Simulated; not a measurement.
# VB2, r2SCAN: a self-consistent calculation at fixed positions

Program: an electronic-structure code (development build), plane waves with its own PAW datasets. The cell matches entry 1510848 of the Crystallography Open Database, at 1.030 times its volume per atom.

## Input

Lengths are in Å, energies in eV and positions fractional. Keys for the starting density, mixing and convergence are left out.

```yaml
crystal:
  lattice:
    - [3.00990527, 0.0, 0.0]
    - [-1.50495263, 2.60665876, 0.0]
    - [0.0, 0.0, 3.08060774]
  atoms:
    - { symbol: V, position: [0.0, 0.0, 0.0] }
    - { symbol: B, position: [0.3333, 0.6667, 0.5] }
    - { symbol: B, position: [0.6666, 0.3333, 0.5] }
kpoints:
  mp_grid: { grid: [7, 7, 6], shift: [0.0, 0.0, 0.0] }
magnetization:
  spin_polarized: false
scf:
  occupations: { method: fermi_dirac, width: 0.0409 }
  lower_state_search: "off"
hamiltonian:
  pseudopotentials: { kind: paw }
  xc: r2scan
basis:
  ecutwfc: 500
```

## Result

- Free energy: -3232.4671 eV per cell, -1077.4890 eV per atom (its zero depends on the PAW datasets)
- Energy extrapolated to zero smearing: -3232.4634 eV per cell
- Valence electrons: 19
- k-points at the start of the run: 64
- Spin: not polarised

Electrons near each atom are the smooth valence density's integral over a sphere (radii in Å: V 1.40, B 1.15). The spheres may overlap, only waves up to 11 Å⁻¹ are summed, and the values aren't ionic charges.

| Atom | Electrons |
|---|---|
| V 1 | 12.78 |
| B 2 | 3.50 |
| B 3 | 3.50 |

Long-wave Fourier components of the smooth valence density, as its integral over the cell times exp(-iG·r), in electrons:

| h k l | d, Å | Re | Im |
|---|---|---|---|
| 0 0 1 | 3.081 | 5.61 | 0.00 |
| 0 1 0 | 2.607 | 6.31 | 0.00 |
| 1 0 0 | 2.607 | 6.31 | 0.00 |
| 1 -1 0 | 2.607 | 6.31 | 0.00 |
| 0 1 1 | 1.990 | 6.16 | 0.00 |
| 0 1 -1 | 1.990 | 6.16 | 0.00 |
| 1 0 1 | 1.990 | 6.16 | 0.00 |
| 1 0 -1 | 1.990 | 6.16 | 0.00 |
| 1 -1 1 | 1.990 | 6.16 | 0.00 |
| 1 -1 -1 | 1.990 | 6.16 | 0.00 |
| 0 0 2 | 1.540 | 4.10 | 0.00 |
| 1 1 0 | 1.505 | 3.77 | 0.00 |
| 1 -2 0 | 1.505 | 3.77 | 0.00 |
| 2 -1 0 | 1.505 | 3.77 | 0.00 |

This state isn't known to be the ground state.
